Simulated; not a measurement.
# Pr2O4, PBE: a self-consistent calculation at fixed positions

Program: an electronic-structure code (development build), plane waves with its own PAW datasets. The cell is a known structure type with other elements put in, at an estimated volume. It was generated, and needn't be a real material.

## Input

Lengths are in Å, energies in eV and positions fractional. Keys for the starting density, mixing and convergence are left out.

```yaml
crystal:
  lattice:
    - [2.72748337, 2.72748337, 0.0]
    - [-2.72748337, 2.72748337, 0.0]
    - [0.0, 0.0, 5.45496673]
  symmetry: { detect: false, time_reversal: true }
  atoms:
    - { symbol: Pr, position: [0.0, 0.0, 0.0], spin: 1.0 }
    - { symbol: Pr, position: [0.5, 0.5, 0.5], spin: 1.0 }
    - { symbol: O, position: [0.5, 0.0, 0.25] }
    - { symbol: O, position: [0.0, 0.5, 0.75] }
    - { symbol: O, position: [0.5, 0.0, 0.75] }
    - { symbol: O, position: [0.0, 0.5, 0.25] }
kpoints:
  mp_grid: { grid: [5, 5, 4], shift: [0.0, 0.0, 0.5] }
magnetization:
  spin_polarized: true
scf:
  occupations: { method: fermi_dirac }
hamiltonian:
  pseudopotentials: { kind: paw }
  xc: pbe
basis:
  ecutwfc: 420
```

## Result

- Free energy: -16148.3382 eV per cell, -2691.3897 eV per atom (its zero depends on the PAW datasets)
- Energy extrapolated to zero smearing: -16148.1715 eV per cell
- Valence electrons: 50
- k-points at the start of the run: 50
- Spin: collinear
- Total spin moment of the cell: about 2.0 μB

Electrons near each atom are the smooth valence density's integral over a sphere (radii in Å: Pr 1.40, O 0.95). The spheres may overlap, only waves up to 11 Å⁻¹ are summed, and the values aren't ionic charges. The spin moments are the program's own, from other spheres that don't overlap.

| Atom | Electrons | Spin moment, μB |
|---|---|---|
| Pr 1 | 10.50 | 1.14 |
| Pr 2 | 10.50 | 1.14 |
| O 3 | 5.65 | -0.11 |
| O 4 | 5.65 | -0.11 |
| O 5 | 5.65 | -0.11 |
| O 6 | 5.65 | -0.11 |

Long-wave Fourier components of the smooth valence density, as its integral over the cell times exp(-iG·r), in electrons:

| h k l | d, Å | Re | Im |
|---|---|---|---|
| 0 1 1 | 3.149 | 11.9 | 0.00 |
| 0 1 -1 | 3.149 | 11.9 | 0.00 |
| 1 0 1 | 3.149 | 11.9 | 0.00 |
| 1 0 -1 | 3.149 | 11.9 | 0.00 |
| 1 1 0 | 2.728 | -7.36 | 0.00 |
| 1 -1 0 | 2.728 | -7.36 | 0.00 |
| 0 0 2 | 2.728 | -7.36 | 0.00 |
| 0 2 0 | 1.929 | 15.6 | 0.00 |
| 2 0 0 | 1.929 | 15.6 | 0.00 |
| 1 1 2 | 1.929 | 15.6 | 0.00 |
| 1 1 -2 | 1.929 | 15.6 | 0.00 |
| 1 -1 2 | 1.929 | 15.6 | 0.00 |
| 1 -1 -2 | 1.929 | 15.6 | 0.00 |
| 1 2 1 | 1.645 | 1.94 | 0.00 |

This state isn't known to be the ground state. An open f shell has many self-consistent states, and a run often ends in a higher one.
